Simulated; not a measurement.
# O4K4Au2, BLYP: a self-consistent calculation at fixed positions

Program: an electronic-structure code (development build), plane waves with its own PAW datasets. The cell is a known structure type with other elements put in, at an estimated volume. It was generated, and needn't be a real material.

## Input

Lengths are in Å, energies in eV and positions fractional. Keys for the starting density, mixing and convergence are left out.

```yaml
crystal:
  lattice:
    - [0.0, 0.0, 6.046742]
    - [6.57901, 0.0, 0.0]
    - [3.289505, 6.204663, -3.023371]
  atoms:
    - { symbol: O, position: [0.8911, 0.31, 0.7822] }
    - { symbol: O, position: [0.1089, 0.69, 0.2178] }
    - { symbol: O, position: [0.6089, 0.0922, 0.2178] }
    - { symbol: O, position: [0.3911, 0.9078, 0.7822] }
    - { symbol: K, position: [0.1445, 0.1835, 0.289] }
    - { symbol: K, position: [0.8555, 0.8165, 0.711] }
    - { symbol: K, position: [0.3555, 0.4725, 0.711] }
    - { symbol: K, position: [0.6445, 0.5275, 0.289] }
    - { symbol: Au, position: [0.25, 0.0, 0.0] }
    - { symbol: Au, position: [0.75, 0.0, 0.0] }
kpoints:
  mp_grid: { grid: [4, 3, 3], shift: [0.0, 0.0, 0.5] }
magnetization:
  spin_polarized: false
scf:
  occupations: { method: methfessel_paxton, width: 0.0764 }
  lower_state_search: "off"
hamiltonian:
  pseudopotentials: { kind: paw }
  xc: blyp
basis:
  ecutwfc: 420
```

## Result

- Free energy: -34799.0408 eV per cell, -3479.9041 eV per atom (its zero depends on the PAW datasets)
- Energy extrapolated to zero smearing: -34799.0352 eV per cell
- Valence electrons: 98
- k-points at the start of the run: 14
- Spin: not polarised

Electrons near each atom are the smooth valence density's integral over a sphere (radii in Å: O 0.95, K 1.40, Au 1.40). The spheres may overlap, only waves up to 11 Å⁻¹ are summed, and the values aren't ionic charges.

| Atom | Electrons |
|---|---|
| O 1 | 5.39 |
| O 2 | 5.39 |
| O 3 | 5.39 |
| O 4 | 5.39 |
| K 5 | 7.82 |
| K 6 | 7.82 |
| K 7 | 7.82 |
| K 8 | 7.82 |
| Au 9 | 17.62 |
| Au 10 | 17.62 |

Long-wave Fourier components of the smooth valence density, as its integral over the cell times exp(-iG·r), in electrons:

| h k l | d, Å | Re | Im |
|---|---|---|---|
| 0 0 1 | 6.205 | 31.0 | 0.00 |
| 0 1 0 | 5.813 | 29.9 | 0.00 |
| 0 1 1 | 5.813 | 29.9 | 0.00 |
| 1 1 1 | 3.617 | -1.21 | 0.00 |
| 1 1 -1 | 3.617 | 1.21 | 0.00 |
| 1 -1 0 | 3.617 | 1.21 | 0.00 |
| 1 -1 -2 | 3.617 | -1.21 | 0.00 |
| 0 1 2 | 3.502 | 33.2 | 0.00 |
| 0 1 -1 | 3.502 | 33.2 | 0.00 |
| 0 2 1 | 3.289 | -2.75 | 0.00 |
| 0 0 2 | 3.102 | -11.3 | 0.00 |
| 2 0 -1 | 3.023 | 15.0 | 0.00 |
| 0 2 0 | 2.906 | 22.4 | 0.00 |
| 0 2 2 | 2.906 | 22.4 | 0.00 |

This state isn't known to be the ground state.
